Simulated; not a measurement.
# CdGaO2, PBE0: a self-consistent calculation at fixed positions

Program: an electronic-structure code (development build), plane waves with its own PAW datasets. The cell is a known structure type with other elements put in, then strained and with its atoms displaced. It was generated, and needn't be a real material.

## Input

Lengths are in Å, energies in eV and positions fractional. Keys for the starting density, mixing and convergence are left out.

```yaml
crystal:
  lattice:
    - [2.769866, 1.454214, -0.106624]
    - [2.91854, -1.709742, -0.067225]
    - [0.296021, 0.061484, -5.552725]
  atoms:
    - { symbol: Cd, position: [0.97889, 0.953264, 0.979077] }
    - { symbol: Ga, position: [0.550723, 0.487585, 0.463206] }
    - { symbol: O, position: [0.353902, 0.311015, 0.213041] }
    - { symbol: O, position: [0.639402, 0.597362, 0.789291] }
kpoints:
  mp_grid: { grid: [5, 4, 2], shift: [0, 0, 0] }
magnetization:
  spin_polarized: false
scf:
  occupations: { method: fermi_dirac }
hamiltonian:
  pseudopotentials: { kind: paw }
  xc: pbe0
basis:
  ecutwfc: 420
```

## Result

The hybrid ran on the mesh above. Its free energy and density were then corrected to a 7×6×3 mesh, by adding the change that a PBE run showed between the two meshes.

- Free energy: -13172.8214 eV per cell, -3293.2054 eV per atom (its zero depends on the PAW datasets)
- Valence electrons: 45
- k-points at the start of the run: 22
- Spin: not polarised

Electrons near each atom are the smooth valence density's integral over a sphere (radii in Å: Cd 1.40, Ga 1.40, O 0.95). The spheres may overlap, only waves up to 11 Å⁻¹ are summed, and the values aren't ionic charges.

| Atom | Electrons |
|---|---|
| Cd 1 | 19.22 |
| Ga 2 | 12.33 |
| O 3 | 5.76 |
| O 4 | 5.77 |

Long-wave Fourier components of the smooth valence density, as its integral over the cell times exp(-iG·r), in electrons:

| h k l | d, Å | Re | Im |
|---|---|---|---|
| 0 0 1 | 5.539 | 8.97 | -0.28 |
| 0 1 0 | 2.870 | -1.47 | 1.57 |
| 1 1 0 | 2.826 | 18.4 | 2.68 |
| 0 0 2 | 2.770 | 12.4 | 7.27 |
| 1 0 0 | 2.650 | -0.87 | 4.16 |
| 1 1 1 | 2.609 | 9.05 | 8.72 |
| 0 1 1 | 2.566 | 11.8 | 5.43 |
| 0 1 -1 | 2.531 | 24.5 | 2.11 |
| 1 0 1 | 2.453 | 12.2 | 2.22 |
| 1 1 -1 | 2.435 | -3.42 | 4.63 |
| 1 0 -1 | 2.333 | 22.2 | -3.92 |
| 1 1 2 | 2.068 | 18.4 | 8.91 |
| 0 1 2 | 2.010 | 3.18 | 1.69 |
| 1 0 2 | 1.980 | 2.86 | 2.56 |

This state isn't known to be the ground state.
